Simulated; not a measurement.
# Ni4O4, r2SCAN: a self-consistent calculation at fixed positions

Program: an electronic-structure code (development build), plane waves with its own PAW datasets. The cell is a crystal's, with a point defect. It was generated, and needn't be a real material.

## Input

Lengths are in Å, energies in eV and positions fractional. Keys for the starting density, mixing and convergence are left out.

```yaml
crystal:
  lattice:
    - [0.034524, -0.1333, 4.127161]
    - [4.109954, -0.104135, 0.034524]
    - [1.968104, 3.928588, 1.947543]
  atoms:
    - { symbol: Ni, position: [0.989125, 0.978959, 0.01028] }
    - { symbol: O, position: [0.529218, 0.465661, 0.994132] }
    - { symbol: Ni, position: [0.76001, 0.263411, 0.475972] }
    - { symbol: Ni, position: [0.266461, 0.774282, 0.481912] }
    - { symbol: O, position: [0.238828, 0.252165, 0.507391] }
    - { symbol: Ni, position: [0.741095, 0.755982, 0.493261] }
    - { symbol: O, position: [0.471285, 0.001615, 0.01966] }
    - { symbol: O, position: [0.997385, 0.52891, 0.981529] }
kpoints:
  mp_grid: { grid: [5, 5, 5], shift: [0.0, 0.5, 0.5] }
magnetization:
  spin_polarized: false
scf:
  occupations: { method: fermi_dirac }
  lower_state_search: "off"
hamiltonian:
  pseudopotentials: { kind: paw }
  xc: r2scan
total_charge: 1
basis:
  ecutwfc: 500
```

## Result

- Free energy: -25656.3041 eV per cell, -3207.0380 eV per atom (its zero depends on the PAW datasets)
- Energy extrapolated to zero smearing: -25656.1853 eV per cell
- Valence electrons: 95
- k-points at the start of the run: 63
- Spin: not polarised

Electrons near each atom are the smooth valence density's integral over a sphere (radii in Å: Ni 1.38, O 0.95). The spheres may overlap, only waves up to 11 Å⁻¹ are summed, and the values aren't ionic charges.

| Atom | Electrons |
|---|---|
| Ni 1 | 18.19 |
| O 2 | 5.30 |
| Ni 3 | 18.05 |
| Ni 4 | 18.40 |
| O 5 | 5.58 |
| Ni 6 | 19.02 |
| O 7 | 5.50 |
| O 8 | 5.51 |

Long-wave Fourier components of the smooth valence density, as its integral over the cell times exp(-iG·r), in electrons:

| h k l | d, Å | Re | Im |
|---|---|---|---|
| 0 0 1 | 4.037 | -20.3 | -5.34 |
| 1 0 0 | 3.770 | 9.00 | 11.1 |
| 0 1 0 | 3.736 | 11.4 | 11.6 |
| 0 1 1 | 3.587 | 8.68 | -10.4 |
| 1 0 1 | 3.578 | 12.3 | -8.67 |
| 1 1 1 | 2.929 | 0.15 | 4.82 |
| 1 -1 0 | 2.888 | -0.08 | -3.39 |
| 1 1 0 | 2.469 | 16.1 | -2.72 |
| 1 -1 -1 | 2.360 | 16.1 | -6.17 |
| 1 -1 1 | 2.338 | 15.9 | -1.95 |
| 1 0 -1 | 2.323 | 8.08 | -7.38 |
| 0 1 -1 | 2.305 | 6.63 | -4.93 |
| 1 1 2 | 2.284 | 16.0 | 1.52 |
| 0 1 2 | 2.201 | 8.68 | 6.39 |

This state isn't known to be the ground state.
